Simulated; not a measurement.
# In5IrYbTb2Mn2Si2, PBE: a self-consistent calculation at fixed positions

Program: an electronic-structure code (development build), plane waves with its own PAW datasets. The cell is a stack of two films. It was generated, and needn't be a real material.

## Input

Lengths are in Å, energies in eV and positions fractional. Keys for the starting density, mixing and convergence are left out.

```yaml
crystal:
  lattice:
    - [7.393713, 0.051074, -0.03245]
    - [0.030315, 4.383338, -0.050394]
    - [-0.043133, -0.112855, 9.903018]
  atoms:
    - { symbol: In, position: [0.841995, 0.092553, 0.387832] }
    - { symbol: Ir, position: [0.319912, 0.513062, 0.137466] }
    - { symbol: In, position: [0.194924, 0.059116, 0.105857] }
    - { symbol: In, position: [0.147649, 0.532331, 0.398485] }
    - { symbol: In, position: [0.543541, 0.022699, 0.116816] }
    - { symbol: In, position: [0.536736, 0.562753, 0.389673] }
    - { symbol: Yb, position: [0.858997, 0.567988, 0.119253] }
    - { symbol: Tb, position: [0.505876, 0.270085, 0.686287] }
    - { symbol: Tb, position: [0.168688, 0.713257, 0.843574] }
    - { symbol: Mn, position: [0.807903, 0.246493, 0.857289] }
    - { symbol: Mn, position: [0.888656, 0.762536, 0.653726] }
    - { symbol: Si, position: [0.044817, 0.238484, 0.671806] }
    - { symbol: Si, position: [0.595709, 0.810188, 0.8499] }
kpoints:
  mp_grid: { grid: [3, 4, 2], shift: [0.0, 0.5, 0.5] }
magnetization:
  spin_polarized: false
scf:
  occupations: { method: fermi_dirac }
  lower_state_search: "off"
hamiltonian:
  pseudopotentials: { kind: paw }
  xc: pbe
basis:
  ecutwfc: 420
```

## Result

- Free energy: -82663.0134 eV per cell, -6358.6933 eV per atom (its zero depends on the PAW datasets)
- Energy extrapolated to zero smearing: -82661.9986 eV per cell
- Valence electrons: 182
- k-points at the start of the run: 12
- Spin: not polarised

Electrons near each atom are the smooth valence density's integral over a sphere (radii in Å: In 1.40, Ir 1.40, Yb 1.40, Tb 1.40, Mn 1.40, Si 1.40). The spheres may overlap, only waves up to 11 Å⁻¹ are summed, and the values aren't ionic charges.

| Atom | Electrons |
|---|---|
| In 1 | 11.40 |
| Ir 2 | 16.22 |
| In 3 | 12.08 |
| In 4 | 11.38 |
| In 5 | 11.62 |
| In 6 | 11.42 |
| Yb 7 | 21.99 |
| Tb 8 | 16.90 |
| Tb 9 | 16.91 |
| Mn 10 | 14.28 |
| Mn 11 | 14.26 |
| Si 12 | 3.31 |
| Si 13 | 3.24 |

Long-wave Fourier components of the smooth valence density, as its integral over the cell times exp(-iG·r), in electrons:

| h k l | d, Å | Re | Im |
|---|---|---|---|
| 0 0 1 | 9.901 | 21.6 | -6.02 |
| 1 0 0 | 7.393 | 9.57 | 7.16 |
| 1 0 -1 | 5.948 | 11.7 | -12.2 |
| 1 0 1 | 5.900 | -3.13 | -4.39 |
| 0 0 2 | 4.950 | -16.9 | -20.1 |
| 0 1 0 | 4.382 | -25.5 | 4.12 |
| 1 0 -2 | 4.130 | 3.79 | -9.95 |
| 1 0 2 | 4.097 | 5.56 | 8.91 |
| 0 1 -1 | 4.042 | -4.58 | -10.1 |
| 0 1 1 | 3.974 | 4.23 | 15.9 |
| 1 1 0 | 3.792 | 7.41 | 29.0 |
| 1 -1 0 | 3.747 | -14.7 | -13.4 |
| 2 0 0 | 3.696 | -6.82 | 16.5 |
| 1 1 -1 | 3.570 | 10.7 | -32.3 |

This state isn't known to be the ground state.
